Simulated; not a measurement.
# Tl2Ba3Cl2O5, a composed functional: a self-consistent calculation at fixed positions

Program: an electronic-structure code (development build), plane waves with its own PAW datasets. The cell is a slab in vacuum. It was generated, and needn't be a real material.

## Input

Lengths are in Å, energies in eV and positions fractional. Keys for the starting density, mixing and convergence are left out.

```yaml
crystal:
  lattice:
    - [4.332117, 0.0, 0.0]
    - [0.106122, 4.390332, 0.0]
    - [0.0, 0.0, 27.66162475]
  atoms:
    - { symbol: Tl, position: [0.000511, 0.062621, 0.69271509] }
    - { symbol: Tl, position: [0.526668, 0.492421, 0.38451211] }
    - { symbol: Ba, position: [0.054427, 0.967162, 0.30819871] }
    - { symbol: Ba, position: [0.527339, 0.53754, 0.6168383] }
    - { symbol: Ba, position: [0.036231, 0.997191, 0.46096491] }
    - { symbol: Cl, position: [0.035826, 0.012602, 0.57459939] }
    - { symbol: Cl, position: [0.527004, 0.527938, 0.50014824] }
    - { symbol: O, position: [0.52326, 0.488678, 0.30728492] }
    - { symbol: O, position: [0.522303, 0.045016, 0.6849622] }
    - { symbol: O, position: [0.011677, 0.542633, 0.68711947] }
    - { symbol: O, position: [0.03549, 0.491822, 0.38990712] }
    - { symbol: O, position: [0.530076, 0.985581, 0.39145814] }
kpoints:
  mp_grid: { grid: [4, 4, 1], shift: [0.0, 0.5, 0.0] }
magnetization:
  spin_polarized: false
scf:
  occupations: { method: cold, width: 0.1261 }
  lower_state_search: "off"
hamiltonian:
  pseudopotentials: { kind: paw }
  xc: { exchange: r2scan, correlation: pbe }
efield:
  axis: 3
  dipole_correction: true
  amplitude: -0.224
basis:
  ecutwfc: 500
```

## Result

- Free energy: -45825.0136 eV per cell, -3818.7511 eV per atom (its zero depends on the PAW datasets)
- Energy extrapolated to zero smearing: -45825.0098 eV per cell
- Valence electrons: 100
- k-points at the start of the run: 8
- Spin: not polarised

Electrons near each atom are the smooth valence density's integral over a sphere (radii in Å: Tl 1.40, Ba 1.40, Cl 1.28, O 0.95). The spheres may overlap, only waves up to 11 Å⁻¹ are summed, and the values aren't ionic charges.

| Atom | Electrons |
|---|---|
| Tl 1 | 11.29 |
| Tl 2 | 11.43 |
| Ba 3 | 7.27 |
| Ba 4 | 7.33 |
| Ba 5 | 7.33 |
| Cl 6 | 6.28 |
| Cl 7 | 6.28 |
| O 8 | 5.59 |
| O 9 | 5.61 |
| O 10 | 5.59 |
| O 11 | 5.65 |
| O 12 | 5.64 |

Long-wave Fourier components of the smooth valence density, as its integral over the cell times exp(-iG·r), in electrons:

| h k l | d, Å | Re | Im |
|---|---|---|---|
| 0 0 1 | 27.662 | -63.8 | -0.46 |
| 0 0 2 | 13.831 | -5.33 | 7.20 |
| 0 0 3 | 9.220 | 38.2 | -15.9 |
| 0 0 4 | 6.915 | -18.0 | 15.2 |
| 0 0 5 | 5.532 | -10.9 | -1.65 |
| 0 0 6 | 4.610 | 9.66 | -14.0 |
| 0 1 0 | 4.390 | -0.74 | -1.09 |
| 0 1 1 | 4.336 | 6.03 | 10.8 |
| 0 1 -1 | 4.336 | -0.28 | -11.7 |
| 1 0 0 | 4.331 | -0.42 | 0.04 |
| 1 0 1 | 4.279 | 2.31 | 11.9 |
| 1 0 -1 | 4.279 | 3.90 | -12.1 |
| 0 1 2 | 4.185 | -6.13 | -7.78 |
| 0 1 -2 | 4.185 | -2.74 | 13.6 |

This state isn't known to be the ground state.
